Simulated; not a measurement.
# Ga3Mg3La3, PBE: a self-consistent calculation at fixed positions

Program: an electronic-structure code (development build), plane waves with its own PAW datasets. The cell is strained, with displaced atoms. It was generated, and needn't be a real material.

## Input

Lengths are in Å, energies in eV and positions fractional. Keys for the starting density, mixing and convergence are left out.

```yaml
crystal:
  lattice:
    - [7.897582, -0.149089, -0.100993]
    - [-4.077906, 6.658963, -0.061325]
    - [-0.061058, -0.078063, 4.464997]
  atoms:
    - { symbol: Ga, position: [0.350086, 0.676854, 0.483281] }
    - { symbol: Ga, position: [0.663599, 0.334674, 0.518828] }
    - { symbol: Ga, position: [0.00313, 0.010821, 0.981516] }
    - { symbol: Mg, position: [0.237098, 0.010109, 0.503669] }
    - { symbol: Mg, position: [0.752548, 0.755226, 0.499583] }
    - { symbol: Mg, position: [0.010367, 0.243041, 0.51328] }
    - { symbol: La, position: [0.582364, 0.997196, 0.042008] }
    - { symbol: La, position: [0.416981, 0.422907, 0.022163] }
    - { symbol: La, position: [0.005694, 0.57119, 0.984127] }
kpoints:
  mp_grid: { grid: [3, 3, 4], shift: [0.5, 0.0, 0.0] }
magnetization:
  spin_polarized: false
scf:
  occupations: { method: fermi_dirac }
  lower_state_search: "off"
hamiltonian:
  pseudopotentials: { kind: paw }
  xc: pbe
basis:
  ecutwfc: 420
```

## Result

- Free energy: -35874.7047 eV per cell, -3986.0783 eV per atom (its zero depends on the PAW datasets)
- Energy extrapolated to zero smearing: -35874.6212 eV per cell
- Valence electrons: 102
- k-points at the start of the run: 19
- Spin: not polarised

Electrons near each atom are the smooth valence density's integral over a sphere (radii in Å: Ga 1.40, Mg 1.40, La 1.40). The spheres may overlap, only waves up to 11 Å⁻¹ are summed, and the values aren't ionic charges.

| Atom | Electrons |
|---|---|
| Ga 1 | 12.06 |
| Ga 2 | 12.02 |
| Ga 3 | 12.02 |
| Mg 4 | 8.91 |
| Mg 5 | 8.93 |
| Mg 6 | 8.95 |
| La 7 | 8.21 |
| La 8 | 8.23 |
| La 9 | 8.18 |

Long-wave Fourier components of the smooth valence density, as its integral over the cell times exp(-iG·r), in electrons:

| h k l | d, Å | Re | Im |
|---|---|---|---|
| 1 -1 0 | 6.887 | 5.31 | 2.17 |
| 1 0 0 | 6.653 | 2.24 | -0.58 |
| 0 1 0 | 6.578 | 3.47 | -1.12 |
| 0 0 1 | 4.462 | -16.0 | 0.24 |
| 2 -1 0 | 3.945 | 17.4 | 2.89 |
| 1 -2 0 | 3.898 | 19.0 | -2.69 |
| 1 0 -1 | 3.778 | 10.2 | -4.86 |
| 1 1 0 | 3.771 | 15.9 | -7.81 |
| 0 1 -1 | 3.754 | 4.72 | -0.66 |
| 1 -1 -1 | 3.754 | 3.29 | -0.16 |
| 1 -1 1 | 3.735 | 8.22 | 2.14 |
| 1 0 1 | 3.637 | 7.56 | 3.77 |
| 0 1 1 | 3.634 | 9.11 | -0.63 |
| 2 -2 0 | 3.443 | 2.31 | 0.46 |

This state isn't known to be the ground state.
